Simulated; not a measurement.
# Li4C4N4, PBE: a self-consistent calculation at fixed positions

Program: an electronic-structure code (development build), plane waves with its own PAW datasets. The cell is a slab in vacuum. It was generated, and needn't be a real material.

## Input

Lengths are in Å, energies in eV and positions fractional. Keys for the starting density, mixing and convergence are left out.

```yaml
crystal:
  lattice:
    - [3.82419, 0.0, 0.0]
    - [0.172782, 6.275712, 0.0]
    - [0.0, 0.0, 24.73696969]
  atoms:
    - { symbol: Li, position: [0.245871, 0.441807, 0.45671672] }
    - { symbol: Li, position: [0.769341, 0.508954, 0.54741786] }
    - { symbol: Li, position: [0.750959, 0.967586, 0.36431901] }
    - { symbol: Li, position: [0.23207, 0.990217, 0.63584132] }
    - { symbol: C, position: [0.25854, 0.25097, 0.38905013] }
    - { symbol: C, position: [0.74277, 0.699413, 0.61072847] }
    - { symbol: C, position: [0.75361, 0.742188, 0.43216629] }
    - { symbol: C, position: [0.254592, 0.202439, 0.56736545] }
    - { symbol: "N", position: [0.261493, 0.12689, 0.35480286] }
    - { symbol: "N", position: [0.769782, 0.810534, 0.64519714] }
    - { symbol: "N", position: [0.760595, 0.618874, 0.46836633] }
    - { symbol: "N", position: [0.261581, 0.326165, 0.53378495] }
kpoints:
  mp_grid: { grid: [5, 3, 1], shift: [0.5, 0.5, 0.0] }
magnetization:
  spin_polarized: false
scf:
  occupations: { method: fermi_dirac }
hamiltonian:
  pseudopotentials: { kind: paw }
  xc: pbe
basis:
  ecutwfc: 420
```

## Result

- Free energy: -3360.4396 eV per cell, -280.0366 eV per atom (its zero depends on the PAW datasets)
- Energy extrapolated to zero smearing: -3360.4396 eV per cell
- Valence electrons: 48
- k-points at the start of the run: 8
- Spin: not polarised

Electrons near each atom are the smooth valence density's integral over a sphere (radii in Å: Li 1.40, C 1.06, N 1.02). The spheres may overlap, only waves up to 11 Å⁻¹ are summed, and the values aren't ionic charges.

| Atom | Electrons |
|---|---|
| Li 1 | 3.04 |
| Li 2 | 3.07 |
| Li 3 | 2.69 |
| Li 4 | 2.65 |
| C 5 | 4.60 |
| C 6 | 4.80 |
| C 7 | 4.44 |
| C 8 | 4.63 |
| N 9 | 5.37 |
| N 10 | 5.47 |
| N 11 | 5.32 |
| N 12 | 5.43 |

Long-wave Fourier components of the smooth valence density, as the integral over the cell of the density times exp(-iG·r), in electrons:

| h k l | d, Å | Re | Im |
|---|---|---|---|
| 0 0 1 | 24.737 | -38.8 | 0.12 |
| 0 0 2 | 12.368 | 17.1 | -0.22 |
| 0 0 3 | 8.246 | 3.40 | 0.30 |
| 0 1 0 | 6.276 | -0.83 | -0.08 |
| 0 0 4 | 6.184 | -12.0 | -0.31 |
| 0 1 1 | 6.083 | -2.40 | -0.66 |
| 0 1 -1 | 6.083 | 10.1 | 1.86 |
| 0 1 2 | 5.596 | -4.10 | -0.39 |
| 0 1 -2 | 5.596 | -16.5 | -3.04 |
| 0 1 3 | 4.994 | 15.8 | 2.47 |
| 0 1 -3 | 4.994 | 13.3 | 2.38 |
| 0 0 5 | 4.947 | 7.84 | 0.26 |
| 0 1 4 | 4.405 | -23.8 | -3.97 |
| 0 1 -4 | 4.405 | -1.24 | -0.13 |

This state isn't known to be the ground state.
